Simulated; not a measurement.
# PbOYb3, PBE: a self-consistent calculation at fixed positions

Program: an electronic-structure code (development build), plane waves with its own PAW datasets. The cell is strained, with displaced atoms. It was generated, and needn't be a real material.

## Input

Lengths are in Å, energies in eV and positions fractional. Keys for the starting density, mixing and convergence are left out.

```yaml
crystal:
  lattice:
    - [4.954203, 0.012279, -0.002265]
    - [0.012279, 4.953334, -0.009184]
    - [-0.002265, -0.009184, 4.928394]
  atoms:
    - { symbol: Pb, position: [0.954669, 0.028694, 0.984683] }
    - { symbol: O, position: [0.47639, 0.481914, 0.516382] }
    - { symbol: Yb, position: [0.998361, 0.475629, 0.504706] }
    - { symbol: Yb, position: [0.467396, 0.961472, 0.481978] }
    - { symbol: Yb, position: [0.564565, 0.434208, 0.048761] }
kpoints:
  mp_grid: { grid: [4, 4, 4], shift: [0.0, 0.0, 0.0] }
magnetization:
  spin_polarized: true
  magnetic_field: 3.53
scf:
  occupations: { method: fermi_dirac }
hamiltonian:
  pseudopotentials: { kind: paw }
  xc: pbe
basis:
  ecutwfc: 420
```

## Result

- Free energy: -53862.7466 eV per cell, -10772.5493 eV per atom (its zero depends on the PAW datasets)
- Energy extrapolated to zero smearing: -53862.6708 eV per cell
- Valence electrons: 92
- k-points at the start of the run: 36
- Spin: collinear, with every site's spin moment under 0.01 μB

Electrons near each atom are the smooth valence density's integral over a sphere (radii in Å: Pb 1.40, O 0.95, Yb 1.40). The spheres may overlap, only waves up to 11 Å⁻¹ are summed, and the values aren't ionic charges.

| Atom | Electrons |
|---|---|
| Pb 1 | 12.20 |
| O 2 | 5.63 |
| Yb 3 | 22.10 |
| Yb 4 | 22.07 |
| Yb 5 | 22.17 |

Long-wave Fourier components of the smooth valence density, as its integral over the cell times exp(-iG·r), in electrons:

| h k l | d, Å | Re | Im |
|---|---|---|---|
| 1 0 0 | 4.954 | -13.1 | 6.42 |
| 0 1 0 | 4.953 | -13.6 | -9.01 |
| 0 0 1 | 4.928 | -15.6 | -6.26 |
| 1 1 0 | 3.511 | -2.43 | -8.32 |
| 0 1 -1 | 3.500 | -0.41 | -12.2 |
| 1 0 -1 | 3.495 | -4.56 | 5.53 |
| 1 -1 0 | 3.494 | -10.7 | -5.75 |
| 1 0 1 | 3.492 | -1.42 | 21.1 |
| 0 1 1 | 3.487 | -3.22 | -6.58 |
| 1 1 -1 | 2.864 | 49.1 | 11.8 |
| 1 1 1 | 2.855 | 47.3 | 6.64 |
| 1 -1 1 | 2.853 | 40.1 | -11.9 |
| 1 -1 -1 | 2.848 | 47.7 | -10.1 |
| 2 0 0 | 2.477 | 46.5 | -0.10 |

This state isn't known to be the ground state.
